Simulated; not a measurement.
# C14Hf14, LDA: a self-consistent calculation at fixed positions

Program: an electronic-structure code (development build), plane waves with its own PAW datasets. The cell is a slab in vacuum. It was generated, and needn't be a real material.

## Input

Lengths are in Å, energies in eV and positions fractional. Keys for the starting density, mixing and convergence are left out.

```yaml
crystal:
  lattice:
    - [3.401729, 0.0, 0.0]
    - [1.776925, 2.861458, 0.0]
    - [0.0, 0.0, 53.8373555]
  atoms:
    - { symbol: C, position: [0.054959, 0.096236, 0.15788294] }
    - { symbol: C, position: [0.359182, 0.458682, 0.20927324] }
    - { symbol: C, position: [0.687537, 0.789118, 0.25907089] }
    - { symbol: C, position: [0.972003, 0.164865, 0.3103159] }
    - { symbol: C, position: [0.241948, 0.521697, 0.36073664] }
    - { symbol: C, position: [0.539152, 0.891037, 0.41287483] }
    - { symbol: C, position: [0.845929, 0.239297, 0.4624918] }
    - { symbol: C, position: [0.142981, 0.58311, 0.51444371] }
    - { symbol: C, position: [0.471542, 0.93818, 0.56455617] }
    - { symbol: C, position: [0.755947, 0.312462, 0.61555436] }
    - { symbol: C, position: [0.059484, 0.67208, 0.66431261] }
    - { symbol: C, position: [0.325873, 0.050472, 0.71549055] }
    - { symbol: C, position: [0.622926, 0.37765, 0.76675325] }
    - { symbol: C, position: [0.939376, 0.697135, 0.81638605] }
    - { symbol: Hf, position: [0.695282, 0.776931, 0.18464405] }
    - { symbol: Hf, position: [0.029565, 0.110824, 0.23667699] }
    - { symbol: Hf, position: [0.3578, 0.464178, 0.28525548] }
    - { symbol: Hf, position: [0.635105, 0.839215, 0.33656754] }
    - { symbol: Hf, position: [0.9077, 0.206877, 0.38650583] }
    - { symbol: Hf, position: [0.199714, 0.578553, 0.43804515] }
    - { symbol: Hf, position: [0.459275, 0.910025, 0.48908805] }
    - { symbol: Hf, position: [0.820408, 0.253712, 0.53944453] }
    - { symbol: Hf, position: [0.121415, 0.626126, 0.58834713] }
    - { symbol: Hf, position: [0.399393, 0.965171, 0.6396387] }
    - { symbol: Hf, position: [0.703047, 0.324789, 0.68986479] }
    - { symbol: Hf, position: [0.962765, 0.702976, 0.74089465] }
    - { symbol: Hf, position: [0.272908, 0.085056, 0.79096333] }
    - { symbol: Hf, position: [0.572634, 0.42494, 0.84211706] }
kpoints:
  mp_grid: { grid: [6, 6, 1], shift: [0.5, 0.0, 0.0] }
magnetization:
  spin_polarized: false
scf:
  occupations: { method: fermi_dirac }
  lower_state_search: "off"
hamiltonian:
  pseudopotentials: { kind: paw }
  xc: lda
efield:
  axis: 3
  dipole_correction: true
basis:
  ecutwfc: 420
```

## Result

- Free energy: -220095.1312 eV per cell, -7860.5404 eV per atom (its zero depends on the PAW datasets)
- Energy extrapolated to zero smearing: -220094.9885 eV per cell
- Valence electrons: 420
- k-points at the start of the run: 18
- Spin: not polarised

Electrons near each atom are the smooth valence density's integral over a sphere (radii in Å: C 1.06, Hf 1.40). The spheres may overlap, only waves up to 11 Å⁻¹ are summed, and the values aren't ionic charges.

| Atom | Electrons |
|---|---|
| C 1 | 3.24 |
| C 2 | 3.73 |
| C 3 | 3.86 |
| C 4 | 3.78 |
| C 5 | 3.83 |
| C 6 | 3.77 |
| C 7 | 3.80 |
| C 8 | 3.79 |
| C 9 | 3.84 |
| C 10 | 3.78 |
| C 11 | 3.81 |
| C 12 | 3.79 |
| C 13 | 3.81 |
| C 14 | 3.78 |
| Hf 15 | 24.11 |
| Hf 16 | 24.21 |
| Hf 17 | 24.17 |
| Hf 18 | 24.19 |
| Hf 19 | 24.12 |
| Hf 20 | 24.19 |
| Hf 21 | 24.14 |
| Hf 22 | 24.19 |
| Hf 23 | 24.17 |
| Hf 24 | 24.23 |
| Hf 25 | 24.16 |
| Hf 26 | 24.15 |
| Hf 27 | 24.23 |
| Hf 28 | 23.90 |

Long-wave Fourier components of the smooth valence density, as its integral over the cell times exp(-iG·r), in electrons:

| h k l | d, Å | Re | Im |
|---|---|---|---|
| 0 0 1 | 53.837 | -150 | 9.64 |
| 0 0 2 | 26.919 | -90.7 | 10.7 |
| 0 0 3 | 17.946 | -23.3 | 5.96 |
| 0 0 4 | 13.459 | 24.2 | -8.12 |
| 0 0 5 | 10.768 | 35.7 | -11.3 |
| 0 0 6 | 8.973 | 20.1 | -8.65 |
| 0 0 7 | 7.691 | -2.89 | 3.94 |
| 0 0 8 | 6.730 | -17.9 | 9.36 |
| 0 0 9 | 5.982 | -16.6 | 9.91 |
| 0 0 10 | 5.384 | -9.49 | 7.34 |
| 0 0 11 | 4.894 | 11.9 | -8.69 |
| 0 0 12 | 4.486 | 16.6 | -18.4 |
| 0 0 13 | 4.141 | 4.52 | -12.5 |
| 0 0 14 | 3.845 | -1.65 | 7.15 |

This state isn't known to be the ground state.
